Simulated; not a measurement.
# Fe4Si4O12, PBE +U: a self-consistent calculation at fixed positions

Program: an electronic-structure code (development build), plane waves with its own PAW datasets. The cell is a known structure type with other elements put in, at an estimated volume. It was generated, and needn't be a real material.

## Input

Lengths are in Å, energies in eV and positions fractional. Keys for the starting density, mixing and convergence are left out.

```yaml
crystal:
  lattice:
    - [0.0, 5.62634566, 5.06516578]
    - [-2.43628051, 4.21976175, 0.0]
    - [4.87256102, 2.81317784, -5.06516578]
  atoms:
    - { symbol: Fe, position: [0.0, 0.0, 0.0] }
    - { symbol: Fe, position: [0.5, 0.0, 0.5] }
    - { symbol: Fe, position: [0.0, 0.0, 0.5] }
    - { symbol: Fe, position: [0.5, 0.0, 0.0] }
    - { symbol: Si, position: [0.0, 0.5, 0.25] }
    - { symbol: Si, position: [0.5, 0.5, 0.75] }
    - { symbol: Si, position: [0.0, 0.5, 0.75] }
    - { symbol: Si, position: [0.5, 0.5, 0.25] }
    - { symbol: O, position: [0.13895, 0.2221, 0.38895] }
    - { symbol: O, position: [0.63895, 0.2221, 0.88895] }
    - { symbol: O, position: [0.0, 0.7779, 0.25] }
    - { symbol: O, position: [0.5, 0.7779, 0.75] }
    - { symbol: O, position: [0.36105, 0.5, 0.61105] }
    - { symbol: O, position: [0.86105, 0.5, 0.11105] }
    - { symbol: O, position: [0.36105, 0.7779, 0.11105] }
    - { symbol: O, position: [0.86105, 0.7779, 0.61105] }
    - { symbol: O, position: [0.0, 0.2221, 0.75] }
    - { symbol: O, position: [0.5, 0.2221, 0.25] }
    - { symbol: O, position: [0.13895, 0.5, 0.88895] }
    - { symbol: O, position: [0.63895, 0.5, 0.38895] }
kpoints:
  mp_grid: { grid: [3, 5, 3], shift: [0.0, 0.0, 0.5] }
magnetization:
  spin_polarized: true
scf:
  occupations: { method: fermi_dirac, width: 0.0559 }
hamiltonian:
  pseudopotentials: { kind: paw }
  xc: pbe
  hubbard:
    projectors: all-electron-ortho-atomic
    sites: [{ species: Fe, l: d, u: 6.25, j: 0.93 }]
basis:
  ecutwfc: 420
```

## Result

- Free energy: -27252.7086 eV per cell, -1362.6354 eV per atom (its zero depends on the PAW datasets)
- Energy extrapolated to zero smearing: -27252.7086 eV per cell
- Valence electrons: 152
- k-points at the start of the run: 23
- Spin: collinear
- Total spin moment of the cell: about 0.0 μB

Electrons near each atom are the smooth valence density's integral over a sphere (radii in Å: Fe 1.40, Si 1.40, O 0.95). The spheres may overlap, only waves up to 11 Å⁻¹ are summed, and the values aren't ionic charges. The spin moments are the program's own, from other spheres that don't overlap.

| Atom | Electrons | Spin moment, μB |
|---|---|---|
| Fe 1 | 15.14 | -3.53 |
| Fe 2 | 15.14 | -3.53 |
| Fe 3 | 15.14 | 3.53 |
| Fe 4 | 15.14 | 3.53 |
| Si 5 | 10.83 | 0.00 |
| Si 6 | 10.83 | 0.00 |
| Si 7 | 10.83 | 0.00 |
| Si 8 | 10.83 | 0.00 |
| O 9 | 6.08 | 0.00 |
| O 10 | 6.08 | 0.00 |
| O 11 | 6.08 | 0.00 |
| O 12 | 6.08 | 0.00 |
| O 13 | 6.08 | 0.00 |
| O 14 | 6.08 | 0.00 |
| O 15 | 6.08 | 0.00 |
| O 16 | 6.08 | 0.00 |
| O 17 | 6.08 | 0.00 |
| O 18 | 6.08 | 0.00 |
| O 19 | 6.08 | 0.00 |
| O 20 | 6.08 | 0.00 |

Long-wave Fourier components of the smooth valence density, as the integral over the cell of the density times exp(-iG·r), in electrons:

| h k l | d, Å | Re | Im |
|---|---|---|---|
| 1 1 1 | 4.066 | 0.08 | 0.00 |
| 1 1 -1 | 4.066 | -0.08 | 0.00 |
| 0 0 2 | 3.689 | 30.4 | 0.00 |
| 2 1 0 | 3.689 | 30.2 | 0.00 |
| 0 1 0 | 3.689 | 30.2 | 0.00 |
| 2 1 -2 | 2.823 | 59.0 | 0.00 |
| 0 1 2 | 2.823 | 59.0 | 0.00 |
| 2 0 0 | 2.823 | 58.6 | 0.00 |
| 2 0 -2 | 2.533 | -10.7 | 0.00 |
| 3 1 -1 | 2.466 | -0.14 | 0.00 |
| 1 -1 -1 | 2.466 | 0.14 | 0.00 |
| 2 2 0 | 2.436 | 21.0 | 0.00 |
| 0 1 -2 | 2.436 | 21.1 | 0.00 |
| 2 1 2 | 2.436 | 21.1 | 0.00 |

This state isn't known to be the ground state.
